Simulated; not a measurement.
# Mn3O8Cd2, a composed functional: a self-consistent calculation at fixed positions

Program: an electronic-structure code (development build), plane waves with its own PAW datasets. The cell is a slab in vacuum. It was generated, and needn't be a real material.

## Input

Lengths are in Å, energies in eV and positions fractional. Keys for the starting density, mixing and convergence are left out.

```yaml
crystal:
  lattice:
    - [6.113894, 0.0, 0.0]
    - [-0.165203, -5.024582, 0.0]
    - [0.0, 0.0, 20.97656833]
  atoms:
    - { symbol: Mn, position: [0.081401, 0.1281, 0.45287673] }
    - { symbol: Mn, position: [0.573378, 0.132811, 0.45575998] }
    - { symbol: O, position: [0.830278, 0.303798, 0.49850117] }
    - { symbol: O, position: [0.846019, 0.962363, 0.41551211] }
    - { symbol: Mn, position: [0.839391, 0.603934, 0.45495421] }
    - { symbol: O, position: [0.062186, 0.789391, 0.49943053] }
    - { symbol: O, position: [0.073804, 0.427663, 0.41204351] }
    - { symbol: O, position: [0.609693, 0.45249, 0.41089622] }
    - { symbol: O, position: [0.593214, 0.80785, 0.49999332] }
    - { symbol: Cd, position: [0.335704, 0.649517, 0.56506327] }
    - { symbol: Cd, position: [0.813785, 0.992178, 0.59478596] }
    - { symbol: O, position: [0.322643, 0.274494, 0.50356211] }
    - { symbol: O, position: [0.334251, 0.960505, 0.40521404] }
kpoints:
  mp_grid: { grid: [3, 4, 1], shift: [0.0, 0.0, 0.0] }
magnetization:
  spin_polarized: false
scf:
  occupations: { method: fermi_dirac }
  lower_state_search: "off"
hamiltonian:
  pseudopotentials: { kind: paw }
  xc: { exchange: { b88: 0.89, rpw86: 0.11 }, correlation: pbesol }
efield:
  axis: 3
  dipole_correction: true
  amplitude: -0.296
basis:
  ecutwfc: 420
```

## Result

- Free energy: -32861.3465 eV per cell, -2527.7959 eV per atom (its zero depends on the PAW datasets)
- Energy extrapolated to zero smearing: -32861.0796 eV per cell
- Valence electrons: 133
- k-points at the start of the run: 7
- Spin: not polarised

Electrons near each atom are the smooth valence density's integral over a sphere (radii in Å: Mn 1.40, O 0.95, Cd 1.40). The spheres may overlap, only waves up to 11 Å⁻¹ are summed, and the values aren't ionic charges.

| Atom | Electrons |
|---|---|
| Mn 1 | 15.90 |
| Mn 2 | 15.37 |
| O 3 | 5.71 |
| O 4 | 5.62 |
| Mn 5 | 16.00 |
| O 6 | 5.62 |
| O 7 | 5.56 |
| O 8 | 5.54 |
| O 9 | 5.60 |
| Cd 10 | 18.58 |
| Cd 11 | 18.53 |
| O 12 | 5.57 |
| O 13 | 5.39 |

Long-wave Fourier components of the smooth valence density, as its integral over the cell times exp(-iG·r), in electrons:

| h k l | d, Å | Re | Im |
|---|---|---|---|
| 0 0 1 | 20.977 | -121 | -6.24 |
| 0 0 2 | 10.488 | 90.1 | 12.5 |
| 0 0 3 | 6.992 | -49.4 | -18.3 |
| 1 0 0 | 6.111 | 6.35 | 13.5 |
| 1 0 1 | 5.867 | -5.51 | -13.6 |
| 1 0 -1 | 5.867 | -5.49 | -9.23 |
| 1 0 2 | 5.280 | 1.26 | 11.1 |
| 1 0 -2 | 5.280 | 5.37 | 1.35 |
| 0 0 4 | 5.244 | 10.9 | 22.9 |
| 0 1 0 | 5.025 | 15.4 | 2.25 |
| 0 1 1 | 4.886 | -22.3 | 1.61 |
| 0 1 -1 | 4.886 | -3.20 | -4.77 |
| 1 0 3 | 4.601 | 6.24 | -8.29 |
| 1 0 -3 | 4.601 | -7.67 | 7.85 |

This state isn't known to be the ground state.
